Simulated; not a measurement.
# B6Dy, PBE: a self-consistent calculation at fixed positions

Program: an electronic-structure code (development build), plane waves with its own PAW datasets. The cell is a known structure type with other elements put in, at an estimated volume. It was generated, and needn't be a real material.

## Input

Lengths are in Å, energies in eV and positions fractional. Keys for the starting density, mixing and convergence are left out.

```yaml
crystal:
  lattice:
    - [4.21896787, 0.0, 0.0]
    - [0.0, 4.21896787, 0.0]
    - [0.0, 0.0, 4.21896787]
  atoms:
    - { symbol: B, position: [0.207, 0.5, 0.5] }
    - { symbol: B, position: [0.5, 0.207, 0.5] }
    - { symbol: B, position: [0.793, 0.5, 0.5] }
    - { symbol: B, position: [0.5, 0.793, 0.5] }
    - { symbol: B, position: [0.5, 0.5, 0.207] }
    - { symbol: B, position: [0.5, 0.5, 0.793] }
    - { symbol: Dy, position: [0.0, 0.0, 0.0], spin: 5.0 }
kpoints:
  mp_grid: { grid: [4, 4, 4], shift: [0.5, 0.5, 0.5] }
magnetization:
  spin_polarized: true
scf:
  occupations: { method: fermi_dirac }
hamiltonian:
  pseudopotentials: { kind: paw }
  xc: pbe
basis:
  ecutwfc: 420
```

## Result

- Free energy: -11543.8679 eV per cell, -1649.1240 eV per atom (its zero depends on the PAW datasets)
- Energy extrapolated to zero smearing: -11543.7971 eV per cell
- Valence electrons: 38
- k-points at the start of the run: 32 (the crystal's symmetry wasn't imposed)
- Spin: collinear
- Total spin moment of the cell: about 4.6 μB

Electrons near each atom are the smooth valence density's integral over a sphere (radii in Å: B 1.15, Dy 1.40). The spheres may overlap, only waves up to 11 Å⁻¹ are summed, and the values aren't ionic charges. The spin moments are the program's own, from other spheres that don't overlap.

| Atom | Electrons | Spin moment, μB |
|---|---|---|
| B 1 | 3.51 | 0.00 |
| B 2 | 3.51 | 0.00 |
| B 3 | 3.51 | 0.00 |
| B 4 | 3.51 | 0.00 |
| B 5 | 3.51 | 0.00 |
| B 6 | 3.51 | 0.00 |
| Dy 7 | 17.69 | 4.49 |

Long-wave Fourier components of the smooth valence density, as its integral over the cell times exp(-iG·r), in electrons:

| h k l | d, Å | Re | Im |
|---|---|---|---|
| 0 0 1 | 4.219 | 8.10 | 0.00 |
| 0 1 0 | 4.219 | 8.10 | 0.00 |
| 1 0 0 | 4.219 | 8.10 | 0.00 |
| 0 1 1 | 2.983 | 13.9 | 0.00 |
| 0 1 -1 | 2.983 | 13.9 | 0.00 |
| 1 0 1 | 2.983 | 13.9 | 0.00 |
| 1 0 -1 | 2.983 | 13.9 | 0.00 |
| 1 1 0 | 2.983 | 13.9 | 0.00 |
| 1 -1 0 | 2.983 | 13.9 | 0.00 |
| 1 1 1 | 2.436 | 12.3 | 0.00 |
| 1 1 -1 | 2.436 | 12.3 | 0.00 |
| 1 -1 1 | 2.436 | 12.3 | 0.00 |
| 1 -1 -1 | 2.436 | 12.3 | 0.00 |
| 0 0 2 | 2.110 | 10.7 | 0.00 |

This state isn't known to be the ground state. An open f shell has many self-consistent states, and a run often ends in a higher one.
